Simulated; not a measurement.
# O4YBrIn2, HSE06: a self-consistent calculation at fixed positions

Program: an electronic-structure code (development build), plane waves with its own PAW datasets. The cell is a known structure type with other elements put in, at an estimated volume. It was generated, and needn't be a real material.

## Input

Lengths are in Å, energies in eV and positions fractional. Keys for the starting density, mixing and convergence are left out.

```yaml
crystal:
  lattice:
    - [3.777209, 0.0, 0.0]
    - [0.0, 3.777209, 0.0]
    - [0.0, 0.0, 8.7186]
  atoms:
    - { symbol: O, position: [0.5, 0.0, 0.846] }
    - { symbol: O, position: [0.0, 0.5, 0.846] }
    - { symbol: O, position: [0.5, 0.0, 0.154] }
    - { symbol: O, position: [0.0, 0.5, 0.154] }
    - { symbol: "Y", position: [0.0, 0.0, 0.0] }
    - { symbol: Br, position: [0.0, 0.0, 0.5] }
    - { symbol: In, position: [0.5, 0.5, 0.7193] }
    - { symbol: In, position: [0.5, 0.5, 0.2807] }
kpoints:
  mp_grid: { grid: [3, 3, 1], shift: [0, 0, 0] }
magnetization:
  spin_polarized: false
scf:
  occupations: { method: methfessel_paxton, width: 0.1111 }
hamiltonian:
  pseudopotentials: { kind: paw }
  xc: hse06
basis:
  ecutwfc: 420
```

## Result

The hybrid ran on the mesh above. Its free energy and density were then corrected to a 5×5×2 mesh, by adding the change that a PBE run showed between the two meshes.

- Free energy: -20112.1550 eV per cell, -2514.0194 eV per atom (its zero depends on the PAW datasets)
- Valence electrons: 68
- k-points at the start of the run: 3
- Spin: not polarised

Electrons near each atom are the smooth valence density's integral over a sphere (radii in Å: O 0.95, Y 1.40, Br 1.40, In 1.40). The spheres may overlap, only waves up to 11 Å⁻¹ are summed, and the values aren't ionic charges.

| Atom | Electrons |
|---|---|
| O 1 | 5.71 |
| O 2 | 5.71 |
| O 3 | 5.71 |
| O 4 | 5.71 |
| Y 5 | 9.02 |
| Br 6 | 6.04 |
| In 7 | 11.36 |
| In 8 | 11.36 |

Long-wave Fourier components of the smooth valence density, as its integral over the cell times exp(-iG·r), in electrons:

| h k l | d, Å | Re | Im |
|---|---|---|---|
| 0 0 1 | 8.719 | 12.4 | 0.00 |
| 0 0 2 | 4.359 | -13.7 | 0.00 |
| 0 1 0 | 3.777 | -6.92 | 0.00 |
| 1 0 0 | 3.777 | -6.92 | 0.00 |
| 0 1 1 | 3.466 | 5.75 | 0.00 |
| 0 1 -1 | 3.466 | 5.75 | 0.00 |
| 1 0 1 | 3.466 | 5.75 | 0.00 |
| 1 0 -1 | 3.466 | 5.75 | 0.00 |
| 0 0 3 | 2.906 | -7.04 | 0.00 |
| 0 1 2 | 2.855 | 20.9 | 0.00 |
| 0 1 -2 | 2.855 | 20.9 | 0.00 |
| 1 0 2 | 2.855 | 20.9 | 0.00 |
| 1 0 -2 | 2.855 | 20.9 | 0.00 |
| 1 1 0 | 2.671 | 3.51 | 0.00 |

This state isn't known to be the ground state.
